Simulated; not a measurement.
# Hg8I4O4, a composed functional: a self-consistent calculation at fixed positions

Program: an electronic-structure code (development build), plane waves with its own PAW datasets. The cell is a known structure type with other elements put in, at an estimated volume, with no exact symmetry. It was generated, and needn't be a real material.

## Input

Lengths are in Å, energies in eV and positions fractional. Keys for the starting density, mixing and convergence are left out.

```yaml
crystal:
  lattice:
    - [0.10244781, 6.87946465, -0.10283287]
    - [8.58956172, -3.31056774, -0.1738618]
    - [1.49195156, 0.11647981, -6.53760085]
  atoms:
    - { symbol: Hg, position: [0.75387, 0.852833, 0.793294] }
    - { symbol: Hg, position: [0.92798, 0.137262, 0.728197] }
    - { symbol: Hg, position: [0.243951, 0.148148, 0.226064] }
    - { symbol: Hg, position: [0.101751, 0.870849, 0.249338] }
    - { symbol: Hg, position: [0.339888, 0.49295, 0.773659] }
    - { symbol: Hg, position: [0.868646, 0.506649, 0.698461] }
    - { symbol: Hg, position: [0.66534, 0.498864, 0.212746] }
    - { symbol: Hg, position: [0.148495, 0.477704, 0.301345] }
    - { symbol: I, position: [0.461218, 0.240291, 0.67956] }
    - { symbol: I, position: [0.228424, 0.753166, 0.810347] }
    - { symbol: I, position: [0.517577, 0.740006, 0.327599] }
    - { symbol: I, position: [0.788404, 0.243606, 0.178167] }
    - { symbol: O, position: [0.644338, 0.593463, 0.860301] }
    - { symbol: O, position: [0.045668, 0.407255, 0.627945] }
    - { symbol: O, position: [0.334446, 0.399659, 0.151034] }
    - { symbol: O, position: [0.943034, 0.591971, 0.347406] }
kpoints:
  mp_grid: { grid: [3, 2, 3], shift: [0.0, 0.0, 0.5] }
magnetization:
  spin_polarized: false
scf:
  occupations: { method: gaussian, width: 0.0371 }
  lower_state_search: "off"
hamiltonian:
  pseudopotentials: { kind: paw }
  xc:
    exchange: { pbe: { weight: 1.0, kappa: 1.158, mu: 0.1867 } }
    correlation: { pbe: { weight: 1.0, beta: 0.0595 } }
basis:
  ecutwfc: 420
```

## Result

- Free energy: -142384.7406 eV per cell, -8899.0463 eV per atom (its zero depends on the PAW datasets)
- Energy extrapolated to zero smearing: -142384.7406 eV per cell
- Valence electrons: 252
- k-points at the start of the run: 10
- Spin: not polarised

Electrons near each atom are the smooth valence density's integral over a sphere (radii in Å: Hg 1.40, I 1.40, O 0.95). The spheres may overlap, only waves up to 11 Å⁻¹ are summed, and the values aren't ionic charges.

| Atom | Electrons |
|---|---|
| Hg 1 | 18.65 |
| Hg 2 | 18.62 |
| Hg 3 | 18.72 |
| Hg 4 | 18.63 |
| Hg 5 | 18.61 |
| Hg 6 | 18.89 |
| Hg 7 | 18.63 |
| Hg 8 | 18.88 |
| I 9 | 15.10 |
| I 10 | 15.12 |
| I 11 | 15.12 |
| I 12 | 15.13 |
| O 13 | 5.56 |
| O 14 | 5.74 |
| O 15 | 5.64 |
| O 16 | 5.61 |

Long-wave Fourier components of the smooth valence density, as the integral over the cell of the density times exp(-iG·r), in electrons:

| h k l | d, Å | Re | Im |
|---|---|---|---|
| 0 1 0 | 8.373 | -45.3 | -3.68 |
| 0 0 1 | 6.495 | -1.04 | -0.46 |
| 1 0 0 | 6.410 | 16.0 | -6.02 |
| 1 -1 0 | 6.311 | 14.5 | 3.17 |
| 0 1 1 | 5.884 | 3.16 | 3.34 |
| 1 0 1 | 4.867 | -28.6 | 3.90 |
| 1 -1 -1 | 4.685 | 37.3 | -2.55 |
| 0 1 -1 | 4.609 | 11.8 | 2.01 |
| 1 -1 1 | 4.382 | -13.8 | -2.91 |
| 1 1 0 | 4.381 | 10.1 | -5.50 |
| 1 0 -1 | 4.308 | 12.7 | 3.80 |
| 1 -2 0 | 4.287 | 18.5 | -1.13 |
| 0 2 0 | 4.186 | 6.38 | 1.24 |
| 1 1 1 | 4.053 | -9.77 | -1.04 |

This state isn't known to be the ground state.
